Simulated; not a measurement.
# Cr2Se2, r2SCAN +U: a self-consistent calculation at fixed positions

Program: an electronic-structure code (development build), plane waves with its own PAW datasets. The cell is a known structure type with other elements put in, at an estimated volume. It was generated, and needn't be a real material.

## Input

Lengths are in Å, energies in eV and positions fractional. Keys for the starting density, mixing and convergence are left out.

```yaml
crystal:
  lattice:
    - [2.68605298, 2.68605298, 0.0]
    - [-2.68605298, 2.68605298, 0.0]
    - [0.0, 0.0, 5.37210596]
  atoms:
    - { symbol: Cr, position: [0.0, 0.0, 0.0], spin: 4.0 }
    - { symbol: Cr, position: [0.5, 0.5, 0.5], spin: 4.0 }
    - { symbol: Se, position: [0.0, 0.0, 0.5] }
    - { symbol: Se, position: [0.5, 0.5, 0.0] }
kpoints:
  mp_grid: { grid: [5, 5, 4], shift: [0.0, 0.0, 0.5] }
magnetization:
  spin_polarized: true
scf:
  occupations: { method: gaussian, width: 0.06 }
hamiltonian:
  pseudopotentials: { kind: paw }
  xc: r2scan
  hubbard:
    projectors: all-electron-ortho-atomic
    sites: [{ species: Cr, l: d, u_eff: 2.42 }]
basis:
  ecutwfc: 500
```

## Result

- Free energy: -17722.6053 eV per cell, -4430.6513 eV per atom (its zero depends on the PAW datasets)
- Energy extrapolated to zero smearing: -17722.6034 eV per cell
- Valence electrons: 60
- k-points at the start of the run: 12
- Spin: collinear
- Total spin moment of the cell: about 8.0 μB

Electrons near each atom are the smooth valence density's integral over a sphere (radii in Å: Cr 1.40, Se 1.40). The spheres may overlap, only waves up to 11 Å⁻¹ are summed, and the values aren't ionic charges. The spin moments are the program's own, from other spheres that don't overlap.

| Atom | Electrons | Spin moment, μB |
|---|---|---|
| Cr 1 | 13.02 | 3.83 |
| Cr 2 | 13.02 | 3.83 |
| Se 3 | 15.24 | -0.21 |
| Se 4 | 15.24 | -0.21 |

Long-wave Fourier components of the smooth valence density, as the integral over the cell of the density times exp(-iG·r), in electrons:

| h k l | d, Å | Re | Im |
|---|---|---|---|
| 0 1 1 | 3.102 | -3.14 | 0.00 |
| 0 1 -1 | 3.102 | -3.14 | 0.00 |
| 1 0 1 | 3.102 | -3.14 | 0.00 |
| 1 0 -1 | 3.102 | -3.14 | 0.00 |
| 0 0 2 | 2.686 | 37.6 | 0.00 |
| 1 1 0 | 2.686 | 37.7 | 0.00 |
| 1 -1 0 | 2.686 | 37.7 | 0.00 |
| 0 2 0 | 1.899 | 27.5 | 0.00 |
| 1 1 2 | 1.899 | 27.4 | 0.00 |
| 1 1 -2 | 1.899 | 27.4 | 0.00 |
| 1 -1 2 | 1.899 | 27.4 | 0.00 |
| 1 -1 -2 | 1.899 | 27.4 | 0.00 |
| 2 0 0 | 1.899 | 27.5 | 0.00 |
| 0 1 3 | 1.620 | -1.94 | 0.00 |

This state isn't known to be the ground state.
